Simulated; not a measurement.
# Cu3ZrS4, PBEsol: a self-consistent calculation at fixed positions

Program: an electronic-structure code (development build), plane waves with its own PAW datasets. The cell is a known structure type with other elements put in, at an estimated volume. It was generated, and needn't be a real material.

## Input

Lengths are in Å, energies in eV and positions fractional. Keys for the starting density, mixing and convergence are left out.

```yaml
crystal:
  lattice:
    - [0.0, 5.18550736, 0.0]
    - [5.18550736, 0.0, 0.0]
    - [2.59275368, 2.59275368, -5.17780317]
  atoms:
    - { symbol: Cu, position: [0.5, 0.5, 0.0], spin: 1, spin_axis: [-0.41553, 0.26747, -0.86936] }
    - { symbol: Cu, position: [0.75, 0.25, 0.5], spin: 1, spin_axis: [-0.37326, -0.07948, -0.92432] }
    - { symbol: Cu, position: [0.25, 0.75, 0.5], spin: 1, spin_axis: [0.809, -0.48375, 0.33394] }
    - { symbol: Zr, position: [0.0, 0.0, 0.0] }
    - { symbol: S, position: [0.387, 0.387, 0.736] }
    - { symbol: S, position: [0.613, 0.123, 0.264] }
    - { symbol: S, position: [0.877, 0.877, 0.736] }
    - { symbol: S, position: [0.123, 0.613, 0.264] }
kpoints:
  mp_grid: { grid: [4, 4, 4], shift: [0.0, 0.0, 0.0] }
magnetization:
  noncollinear: true
  spin_orbit: false
scf:
  occupations: { method: methfessel_paxton, width: 0.1761 }
hamiltonian:
  pseudopotentials: { kind: paw }
  xc: pbesol
basis:
  ecutwfc: 420
```

## Result

- Free energy: -27439.2591 eV per cell, -3429.9074 eV per atom (its zero depends on the PAW datasets)
- Energy extrapolated to zero smearing: -27439.2538 eV per cell
- Valence electrons: 93
- k-points at the start of the run: 20
- Spin: spinor wavefunctions, with every site's spin moment under 0.01 μB

Electrons near each atom are the smooth valence density's integral over a sphere (radii in Å: Cu 1.40, Zr 1.40, S 1.32). The spheres may overlap, only waves up to 11 Å⁻¹ are summed, and the values aren't ionic charges.

| Atom | Electrons |
|---|---|
| Cu 1 | 18.81 |
| Cu 2 | 19.03 |
| Cu 3 | 19.03 |
| Zr 4 | 10.48 |
| S 5 | 5.69 |
| S 6 | 5.69 |
| S 7 | 5.69 |
| S 8 | 5.69 |

Long-wave Fourier components of the smooth valence density, as its integral over the cell times exp(-iG·r), in electrons:

| h k l | d, Å | Re | Im |
|---|---|---|---|
| 0 0 1 | 5.178 | -9.64 | 0.00 |
| 0 1 0 | 4.637 | -8.55 | 0.00 |
| 0 1 1 | 4.637 | -8.55 | 0.00 |
| 1 0 0 | 4.637 | -8.55 | 0.00 |
| 1 0 1 | 4.637 | -8.55 | 0.00 |
| 1 1 1 | 3.667 | -8.43 | 0.00 |
| 1 -1 0 | 3.667 | -8.43 | 0.00 |
| 1 1 0 | 2.992 | 49.4 | 10.5 |
| 1 1 2 | 2.992 | 49.4 | -10.5 |
| 1 -1 1 | 2.992 | 49.4 | 10.5 |
| 1 -1 -1 | 2.992 | 49.4 | -10.5 |
| 0 1 -1 | 2.873 | -8.39 | 0.00 |
| 1 0 -1 | 2.873 | -8.39 | 0.00 |
| 0 1 2 | 2.873 | -8.39 | 0.00 |

This state isn't known to be the ground state.
